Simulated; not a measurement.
# Cl8Ag2Au2, r2SCAN: a self-consistent calculation at fixed positions

Program: an electronic-structure code (development build), plane waves with its own PAW datasets. The cell is a slab in vacuum. It was generated, and needn't be a real material.

## Input

Lengths are in Å, energies in eV and positions fractional. Keys for the starting density, mixing and convergence are left out.

```yaml
crystal:
  lattice:
    - [4.098053, 0.0, 0.0]
    - [2.231395, -11.539767, 0.0]
    - [0.0, 0.0, 22.40128554]
  atoms:
    - { symbol: Cl, position: [0.499075, 0.147355, 0.54070145] }
    - { symbol: Cl, position: [0.892151, 0.362731, 0.62055749] }
    - { symbol: Cl, position: [0.041262, 0.840462, 0.48653972] }
    - { symbol: Cl, position: [0.677202, 0.652572, 0.40601788] }
    - { symbol: Cl, position: [0.294119, 0.929186, 0.61059561] }
    - { symbol: Cl, position: [0.547849, 0.574961, 0.57230205] }
    - { symbol: Cl, position: [0.250621, 0.060912, 0.41485694] }
    - { symbol: Cl, position: [0.003234, 0.431042, 0.47501028] }
    - { symbol: Ag, position: [0.870541, 0.746427, 0.58294525] }
    - { symbol: Ag, position: [0.66059, 0.279923, 0.44850085] }
    - { symbol: Au, position: [0.292373, 0.010219, 0.52502333] }
    - { symbol: Au, position: [0.016963, 0.482286, 0.37944251] }
kpoints:
  mp_grid: { grid: [5, 2, 1], shift: [0.0, 0.5, 0.0] }
magnetization:
  spin_polarized: false
scf:
  occupations: { method: fermi_dirac, width: 0.0227 }
  lower_state_search: "off"
hamiltonian:
  pseudopotentials: { kind: paw }
  xc: r2scan
efield:
  axis: 3
  dipole_correction: true
  amplitude: -0.148
basis:
  ecutwfc: 500
```

## Result

- Free energy: -50201.8476 eV per cell, -4183.4873 eV per atom (its zero depends on the PAW datasets)
- Energy extrapolated to zero smearing: -50201.8248 eV per cell
- Valence electrons: 132
- k-points at the start of the run: 5
- Spin: not polarised

Electrons near each atom are the smooth valence density's integral over a sphere (radii in Å: Cl 1.28, Ag 1.40, Au 1.40). The spheres may overlap, only waves up to 11 Å⁻¹ are summed, and the values aren't ionic charges.

| Atom | Electrons |
|---|---|
| Cl 1 | 6.61 |
| Cl 2 | 5.93 |
| Cl 3 | 6.13 |
| Cl 4 | 6.17 |
| Cl 5 | 6.35 |
| Cl 6 | 6.02 |
| Cl 7 | 6.09 |
| Cl 8 | 6.25 |
| Ag 9 | 17.78 |
| Ag 10 | 17.78 |
| Au 11 | 18.28 |
| Au 12 | 17.82 |

Long-wave Fourier components of the smooth valence density, as its integral over the cell times exp(-iG·r), in electrons:

| h k l | d, Å | Re | Im |
|---|---|---|---|
| 0 0 1 | 22.401 | -115 | -1.56 |
| 0 1 0 | 11.540 | -4.14 | -1.54 |
| 0 0 2 | 11.201 | 72.3 | 1.23 |
| 0 1 1 | 10.259 | -13.1 | 17.1 |
| 0 1 -1 | 10.259 | 11.4 | -12.3 |
| 0 1 2 | 8.037 | 34.7 | -27.5 |
| 0 1 -2 | 8.037 | -9.32 | 17.7 |
| 0 0 3 | 7.467 | -23.1 | 1.43 |
| 0 1 3 | 6.269 | -50.9 | 29.4 |
| 0 1 -3 | 6.269 | 3.32 | -12.5 |
| 0 2 0 | 5.770 | 8.02 | 7.01 |
| 0 0 4 | 5.600 | -13.4 | -4.99 |
| 0 2 1 | 5.588 | -7.39 | -15.5 |
| 0 2 -1 | 5.588 | -2.94 | 4.96 |

This state isn't known to be the ground state.
